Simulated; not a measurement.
# Gd4C8, r2SCAN: a self-consistent calculation at fixed positions

Program: an electronic-structure code (development build), plane waves with its own PAW datasets. The cell is a known structure type with other elements put in, at an estimated volume. It was generated, and needn't be a real material.

## Input

Lengths are in Å, energies in eV and positions fractional. Keys for the starting density, mixing and convergence are left out.

```yaml
crystal:
  lattice:
    - [5.88992, 0.0, 0.0]
    - [0.0, 5.88992, 0.0]
    - [0.0, 0.0, 5.88992]
  atoms:
    - { symbol: Gd, position: [0.25, 0.25, 0.25] }
    - { symbol: Gd, position: [0.75, 0.75, 0.25] }
    - { symbol: Gd, position: [0.25, 0.75, 0.75] }
    - { symbol: Gd, position: [0.75, 0.25, 0.75] }
    - { symbol: C, position: [0.9, 0.9, 0.9] }
    - { symbol: C, position: [0.1, 0.1, 0.9] }
    - { symbol: C, position: [0.9, 0.1, 0.1] }
    - { symbol: C, position: [0.1, 0.9, 0.1] }
    - { symbol: C, position: [0.6, 0.6, 0.6] }
    - { symbol: C, position: [0.4, 0.4, 0.6] }
    - { symbol: C, position: [0.6, 0.4, 0.4] }
    - { symbol: C, position: [0.4, 0.6, 0.4] }
kpoints:
  mp_grid: { grid: [3, 3, 3], shift: [0.0, 0.0, 0.0] }
magnetization:
  spin_polarized: false
scf:
  occupations: { method: fermi_dirac }
  lower_state_search: standard
hamiltonian:
  pseudopotentials: { kind: paw }
  xc: r2scan
basis:
  ecutwfc: 500
```

## Result

- Free energy: -39357.1162 eV per cell, -3279.7597 eV per atom (its zero depends on the PAW datasets)
- Energy extrapolated to zero smearing: -39356.9804 eV per cell
- Valence electrons: 104
- k-points at the start of the run: 4
- Spin: not polarised

Electrons near each atom are the smooth valence density's integral over a sphere (radii in Å: Gd 1.40, C 1.06). The spheres may overlap, only waves up to 11 Å⁻¹ are summed, and the values aren't ionic charges.

| Atom | Electrons |
|---|---|
| Gd 1 | 16.06 |
| Gd 2 | 16.06 |
| Gd 3 | 16.06 |
| Gd 4 | 16.06 |
| C 5 | 4.10 |
| C 6 | 4.10 |
| C 7 | 4.10 |
| C 8 | 4.10 |
| C 9 | 4.10 |
| C 10 | 4.10 |
| C 11 | 4.10 |
| C 12 | 4.10 |

Long-wave Fourier components of the smooth valence density, as the integral over the cell of the density times exp(-iG·r), in electrons:

| h k l | d, Å | Re | Im |
|---|---|---|---|
| 0 1 1 | 4.165 | 16.1 | 0.00 |
| 0 1 -1 | 4.165 | 16.1 | 0.00 |
| 1 0 1 | 4.165 | 16.1 | 0.00 |
| 1 0 -1 | 4.165 | 16.1 | 0.00 |
| 1 1 0 | 4.165 | 16.1 | 0.00 |
| 1 -1 0 | 4.165 | 16.1 | 0.00 |
| 1 1 1 | 3.401 | 0.00 | 41.8 |
| 1 1 -1 | 3.401 | 0.00 | -41.8 |
| 1 -1 1 | 3.401 | 0.00 | -41.8 |
| 1 -1 -1 | 3.401 | 0.00 | 41.8 |
| 0 0 2 | 2.945 | -36.9 | 0.00 |
| 0 2 0 | 2.945 | -36.9 | 0.00 |
| 2 0 0 | 2.945 | -36.9 | 0.00 |
| 1 1 2 | 2.405 | 2.12 | 0.00 |

This state isn't known to be the ground state. Spin polarisation was switched off, and a magnetic state may lie much lower.
